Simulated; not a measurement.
# Te2RbSi2, r2SCAN: a self-consistent calculation at fixed positions

Program: an electronic-structure code (development build), plane waves with its own PAW datasets. The cell is a known structure type with other elements put in, then strained and with its atoms displaced. It was generated, and needn't be a real material.

## Input

Lengths are in Å, energies in eV and positions fractional. Keys for the starting density, mixing and convergence are left out.

```yaml
crystal:
  lattice:
    - [-0.033985, 4.982202, 0.109093]
    - [5.052187, -0.033985, 0.028004]
    - [2.476611, 2.347541, -5.772147]
  atoms:
    - { symbol: Te, position: [0.753696, 0.237918, 0.491575] }
    - { symbol: Te, position: [0.241351, 0.768096, 0.500808] }
    - { symbol: Rb, position: [0.037713, 0.034575, 0.962367] }
    - { symbol: Si, position: [0.376014, 0.340397, 0.283681] }
    - { symbol: Si, position: [0.629402, 0.648766, 0.75306] }
kpoints:
  mp_grid: { grid: [4, 4, 3], shift: [0.0, 0.0, 0.0] }
magnetization:
  spin_polarized: false
scf:
  occupations: { method: fermi_dirac }
  lower_state_search: "off"
hamiltonian:
  pseudopotentials: { kind: paw }
  xc: r2scan
basis:
  ecutwfc: 500
```

## Result

- Free energy: -18544.8355 eV per cell, -3708.9671 eV per atom (its zero depends on the PAW datasets)
- Energy extrapolated to zero smearing: -18544.8090 eV per cell
- Valence electrons: 49
- k-points at the start of the run: 26
- Spin: not polarised

Electrons near each atom are the smooth valence density's integral over a sphere (radii in Å: Te 1.40, Rb 1.40, Si 1.40). The spheres may overlap, only waves up to 11 Å⁻¹ are summed, and the values aren't ionic charges.

| Atom | Electrons |
|---|---|
| Te 1 | 14.15 |
| Te 2 | 14.13 |
| Rb 3 | 7.46 |
| Si 4 | 3.05 |
| Si 5 | 2.91 |

Long-wave Fourier components of the smooth valence density, as its integral over the cell times exp(-iG·r), in electrons:

| h k l | d, Å | Re | Im |
|---|---|---|---|
| 0 0 1 | 5.836 | -21.0 | 1.05 |
| 0 1 0 | 4.656 | 5.75 | -1.49 |
| 1 0 0 | 4.653 | 3.71 | -1.41 |
| 0 1 1 | 4.617 | -0.45 | 0.40 |
| 1 0 1 | 4.509 | 2.92 | 0.37 |
| 1 -1 0 | 3.571 | -13.2 | -1.00 |
| 1 1 1 | 3.521 | -13.4 | -1.81 |
| 1 0 -1 | 3.133 | 4.34 | -1.80 |
| 0 1 -1 | 3.100 | 4.54 | -1.55 |
| 1 -1 -1 | 3.078 | 23.2 | -0.85 |
| 1 1 0 | 3.068 | 22.6 | -1.92 |
| 0 1 2 | 3.065 | 8.46 | 0.89 |
| 1 -1 1 | 3.015 | 22.3 | 2.07 |
| 1 0 2 | 3.003 | 5.23 | 0.58 |

This state isn't known to be the ground state.
